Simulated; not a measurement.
# Zr2Mo4, PBE: a self-consistent calculation at fixed positions

Program: an electronic-structure code (development build), plane waves with its own PAW datasets. The cell is a known structure type with other elements put in, then strained and with its atoms displaced. It was generated, and needn't be a real material.

## Input

Lengths are in Å, energies in eV and positions fractional. Keys for the starting density, mixing and convergence are left out.

```yaml
crystal:
  lattice:
    - [-0.159408, 3.814037, 3.715944]
    - [3.650767, 0.005663, 3.550873]
    - [3.699098, 3.697297, -0.042668]
  atoms:
    - { symbol: Zr, position: [0.984399, 0.009408, 0.003324] }
    - { symbol: Zr, position: [0.233582, 0.31253, 0.236398] }
    - { symbol: Mo, position: [0.62015, 0.64865, 0.614112] }
    - { symbol: Mo, position: [0.147875, 0.664434, 0.54335] }
    - { symbol: Mo, position: [0.596184, 0.568233, 0.140198] }
    - { symbol: Mo, position: [0.61392, 0.136001, 0.645869] }
kpoints:
  mp_grid: { grid: [4, 4, 4], shift: [0.0, 0.5, 0.5] }
magnetization:
  spin_polarized: false
scf:
  occupations: { method: fermi_dirac }
  lower_state_search: "off"
hamiltonian:
  pseudopotentials: { kind: paw }
  xc: pbe
basis:
  ecutwfc: 420
```

## Result

- Free energy: -28190.0536 eV per cell, -4698.3423 eV per atom (its zero depends on the PAW datasets)
- Energy extrapolated to zero smearing: -28189.9654 eV per cell
- Valence electrons: 80
- k-points at the start of the run: 32
- Spin: not polarised

Electrons near each atom are the smooth valence density's integral over a sphere (radii in Å: Zr 1.40, Mo 1.40). The spheres may overlap, only waves up to 11 Å⁻¹ are summed, and the values aren't ionic charges.

| Atom | Electrons |
|---|---|
| Zr 1 | 10.17 |
| Zr 2 | 10.30 |
| Mo 3 | 13.08 |
| Mo 4 | 13.11 |
| Mo 5 | 13.32 |
| Mo 6 | 13.06 |

Long-wave Fourier components of the smooth valence density, as its integral over the cell times exp(-iG·r), in electrons:

| h k l | d, Å | Re | Im |
|---|---|---|---|
| 1 0 0 | 4.465 | -8.69 | 4.04 |
| 0 0 1 | 4.284 | -8.47 | 1.32 |
| 1 1 1 | 4.218 | -0.37 | -8.90 |
| 0 1 0 | 4.206 | -8.89 | 5.46 |
| 1 0 1 | 3.750 | -3.82 | -1.42 |
| 0 1 1 | 3.749 | 1.49 | 1.54 |
| 1 1 0 | 3.649 | 7.56 | 3.04 |
| 1 0 -1 | 2.690 | 11.8 | 4.08 |
| 1 -1 0 | 2.690 | 9.56 | 1.67 |
| 2 1 1 | 2.658 | 8.80 | 3.90 |
| 1 1 2 | 2.615 | 8.71 | -0.70 |
| 0 1 -1 | 2.575 | 7.82 | -11.5 |
| 1 2 1 | 2.546 | 6.94 | 3.43 |
| 1 -1 -1 | 2.316 | 11.1 | 10.6 |

This state isn't known to be the ground state.
